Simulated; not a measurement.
# Pt4Eu4P4, a composed functional: a self-consistent calculation at fixed positions

Program: an electronic-structure code (development build), plane waves with its own PAW datasets. The cell is a known structure type with other elements put in, then strained and with its atoms displaced. It was generated, and needn't be a real material.

## Input

Lengths are in Å, energies in eV and positions fractional. Keys for the starting density, mixing and convergence are left out.

```yaml
crystal:
  lattice:
    - [6.465017, -0.016819, 0.027055]
    - [-0.016819, 6.480286, -0.049111]
    - [0.027055, -0.049111, 6.434131]
  atoms:
    - { symbol: Pt, position: [0.413504, 0.419952, 0.413613] }
    - { symbol: Pt, position: [0.077932, 0.563291, 0.941268] }
    - { symbol: Pt, position: [0.920768, 0.093419, 0.575613] }
    - { symbol: Pt, position: [0.559506, 0.886164, 0.067069] }
    - { symbol: Eu, position: [0.157908, 0.100547, 0.1156] }
    - { symbol: Eu, position: [0.340488, 0.859951, 0.644907] }
    - { symbol: Eu, position: [0.653683, 0.359713, 0.862426] }
    - { symbol: Eu, position: [0.837968, 0.623985, 0.389248] }
    - { symbol: P, position: [0.820909, 0.847764, 0.831523] }
    - { symbol: P, position: [0.693626, 0.140516, 0.315635] }
    - { symbol: P, position: [0.327661, 0.630846, 0.165844] }
    - { symbol: P, position: [0.185857, 0.309044, 0.665881] }
kpoints:
  mp_grid: { grid: [3, 3, 3], shift: [0.5, 0.5, 0.5] }
magnetization:
  spin_polarized: false
scf:
  occupations: { method: fermi_dirac }
  lower_state_search: standard
hamiltonian:
  pseudopotentials: { kind: paw }
  xc: { exchange: r2scan, correlation: pbe }
basis:
  ecutwfc: 500
```

## Result

- Free energy: -88276.1904 eV per cell, -7356.3492 eV per atom (its zero depends on the PAW datasets)
- Energy extrapolated to zero smearing: -88275.9104 eV per cell
- Valence electrons: 160
- k-points at the start of the run: 14
- Spin: not polarised

Electrons near each atom are the smooth valence density's integral over a sphere (radii in Å: Pt 1.40, Eu 1.40, P 1.39). The spheres may overlap, only waves up to 11 Å⁻¹ are summed, and the values aren't ionic charges.

| Atom | Electrons |
|---|---|
| Pt 1 | 17.27 |
| Pt 2 | 17.17 |
| Pt 3 | 17.32 |
| Pt 4 | 17.29 |
| Eu 5 | 14.66 |
| Eu 6 | 14.66 |
| Eu 7 | 14.65 |
| Eu 8 | 14.64 |
| P 9 | 4.82 |
| P 10 | 4.75 |
| P 11 | 5.28 |
| P 12 | 4.94 |

Long-wave Fourier components of the smooth valence density, as the integral over the cell of the density times exp(-iG·r), in electrons:

| h k l | d, Å | Re | Im |
|---|---|---|---|
| 0 1 0 | 6.480 | -1.30 | 1.07 |
| 1 0 0 | 6.465 | -0.90 | -2.26 |
| 0 0 1 | 6.433 | 2.24 | 1.69 |
| 0 1 -1 | 4.600 | -0.71 | 4.25 |
| 1 -1 0 | 4.588 | 0.16 | 3.53 |
| 1 0 1 | 4.579 | -3.38 | 3.03 |
| 1 1 0 | 4.565 | 2.37 | -5.17 |
| 1 0 -1 | 4.541 | -0.09 | -10.8 |
| 0 1 1 | 4.531 | 4.07 | 9.49 |
| 1 -1 1 | 3.765 | -22.4 | -18.8 |
| 1 1 -1 | 3.731 | -22.8 | -19.5 |
| 1 1 1 | 3.715 | -19.4 | 13.5 |
| 1 -1 -1 | 3.707 | -22.1 | 19.4 |
| 0 2 0 | 3.240 | 17.1 | 1.64 |

This state isn't known to be the ground state. Spin polarisation was switched off, and a magnetic state may lie much lower.
